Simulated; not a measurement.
# W2Rh6, PBE: a self-consistent calculation at fixed positions

Program: an electronic-structure code (development build), plane waves with its own PAW datasets. The cell is strained, with displaced atoms. It was generated, and needn't be a real material.

## Input

Lengths are in Å, energies in eV and positions fractional. Keys for the starting density, mixing and convergence are left out.

```yaml
crystal:
  lattice:
    - [5.434704, -0.11002, -0.053643]
    - [-2.812632, 4.815314, -0.078214]
    - [-0.042792, -0.096752, 4.236541]
  atoms:
    - { symbol: W, position: [0.32619, 0.631988, 0.240918] }
    - { symbol: W, position: [0.659718, 0.331911, 0.740157] }
    - { symbol: Rh, position: [0.821039, 0.650658, 0.285524] }
    - { symbol: Rh, position: [0.193659, 0.830966, 0.727307] }
    - { symbol: Rh, position: [0.347892, 0.169438, 0.308235] }
    - { symbol: Rh, position: [0.183733, 0.33198, 0.743214] }
    - { symbol: Rh, position: [0.812391, 0.178716, 0.248568] }
    - { symbol: Rh, position: [0.660689, 0.811352, 0.746871] }
kpoints:
  mp_grid: { grid: [4, 4, 4], shift: [0.5, 0.5, 0.5] }
magnetization:
  spin_polarized: false
scf:
  occupations: { method: fermi_dirac }
  lower_state_search: "off"
hamiltonian:
  pseudopotentials: { kind: paw }
  xc: pbe
basis:
  ecutwfc: 420
```

## Result

- Free energy: -59186.7807 eV per cell, -7398.3476 eV per atom (its zero depends on the PAW datasets)
- Energy extrapolated to zero smearing: -59186.6824 eV per cell
- Valence electrons: 130
- k-points at the start of the run: 32
- Spin: not polarised

Electrons near each atom are the smooth valence density's integral over a sphere (radii in Å: W 1.40, Rh 1.40). The spheres may overlap, only waves up to 11 Å⁻¹ are summed, and the values aren't ionic charges.

| Atom | Electrons |
|---|---|
| W 1 | 12.71 |
| W 2 | 12.92 |
| Rh 3 | 16.77 |
| Rh 4 | 16.71 |
| Rh 5 | 16.97 |
| Rh 6 | 16.79 |
| Rh 7 | 16.69 |
| Rh 8 | 16.69 |

Long-wave Fourier components of the smooth valence density, as the integral over the cell of the density times exp(-iG·r), in electrons:

| h k l | d, Å | Re | Im |
|---|---|---|---|
| 1 -1 0 | 4.801 | 2.26 | -1.90 |
| 0 1 0 | 4.754 | -2.54 | -1.89 |
| 1 0 0 | 4.635 | -4.13 | -0.40 |
| 0 0 1 | 4.233 | -10.4 | 1.08 |
| 0 1 -1 | 3.235 | 7.16 | -1.04 |
| 1 0 -1 | 3.190 | -8.71 | 3.26 |
| 1 -1 1 | 3.181 | -8.47 | 10.1 |
| 1 -1 -1 | 3.168 | 3.89 | 4.64 |
| 0 1 1 | 3.092 | -9.29 | 2.90 |
| 1 0 1 | 3.064 | 10.0 | 0.89 |
| 1 -2 0 | 2.787 | -6.71 | -3.68 |
| 2 -1 0 | 2.715 | -5.61 | 0.43 |
| 1 1 0 | 2.690 | -6.51 | -0.34 |
| 2 -2 0 | 2.400 | -24.5 | 3.38 |

This state isn't known to be the ground state.
